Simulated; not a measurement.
# Ga2Pt2Mg2, PBE: a self-consistent calculation at fixed positions

Program: an electronic-structure code (development build), plane waves with its own PAW datasets. The cell is a known structure type with other elements put in, then strained and with its atoms displaced. It was generated, and needn't be a real material.

## Input

Lengths are in Å, energies in eV and positions fractional. Keys for the starting density, mixing and convergence are left out.

```yaml
crystal:
  lattice:
    - [4.235949, 0.022775, -0.072525]
    - [-2.09825, 3.738323, -0.032832]
    - [-0.093438, -0.102789, 5.73842]
  atoms:
    - { symbol: Ga, position: [0.328328, 0.652291, 0.744566] }
    - { symbol: Ga, position: [0.650953, 0.336052, 0.245265] }
    - { symbol: Pt, position: [0.316355, 0.664832, 0.258621] }
    - { symbol: Pt, position: [0.657376, 0.315042, 0.750741] }
    - { symbol: Mg, position: [0.997199, 0.015537, 0.003325] }
    - { symbol: Mg, position: [0.01322, 0.014211, 0.510294] }
kpoints:
  mp_grid: { grid: [5, 5, 3], shift: [0.5, 0.5, 0.5] }
magnetization:
  spin_polarized: false
scf:
  occupations: { method: fermi_dirac }
  lower_state_search: "off"
hamiltonian:
  pseudopotentials: { kind: paw }
  xc: pbe
basis:
  ecutwfc: 420
```

## Result

- Free energy: -36463.3238 eV per cell, -6077.2206 eV per atom (its zero depends on the PAW datasets)
- Energy extrapolated to zero smearing: -36463.2990 eV per cell
- Valence electrons: 82
- k-points at the start of the run: 38
- Spin: not polarised

Electrons near each atom are the smooth valence density's integral over a sphere (radii in Å: Ga 1.40, Pt 1.40, Mg 1.40). The spheres may overlap, only waves up to 11 Å⁻¹ are summed, and the values aren't ionic charges.

| Atom | Electrons |
|---|---|
| Ga 1 | 12.45 |
| Ga 2 | 12.43 |
| Pt 3 | 17.20 |
| Pt 4 | 17.22 |
| Mg 5 | 9.16 |
| Mg 6 | 9.21 |

Long-wave Fourier components of the smooth valence density, as its integral over the cell times exp(-iG·r), in electrons:

| h k l | d, Å | Re | Im |
|---|---|---|---|
| 0 0 1 | 5.733 | -0.81 | 0.41 |
| 0 1 0 | 3.748 | -7.24 | -2.63 |
| 1 0 0 | 3.702 | -7.38 | -2.23 |
| 1 -1 0 | 3.671 | -7.46 | 0.43 |
| 0 1 -1 | 3.190 | -4.42 | -2.20 |
| 1 0 -1 | 3.179 | 4.40 | 2.18 |
| 1 -1 -1 | 3.107 | -1.47 | -0.47 |
| 0 1 1 | 3.086 | 4.79 | -0.11 |
| 1 -1 1 | 3.076 | 2.02 | -0.10 |
| 1 0 1 | 3.046 | -3.53 | 1.52 |
| 0 0 2 | 2.867 | -24.6 | -1.10 |
| 1 0 -2 | 2.320 | 27.6 | 1.66 |
| 0 1 -2 | 2.318 | 28.8 | 0.65 |
| 1 -1 -2 | 2.272 | 28.0 | 2.31 |

This state isn't known to be the ground state.
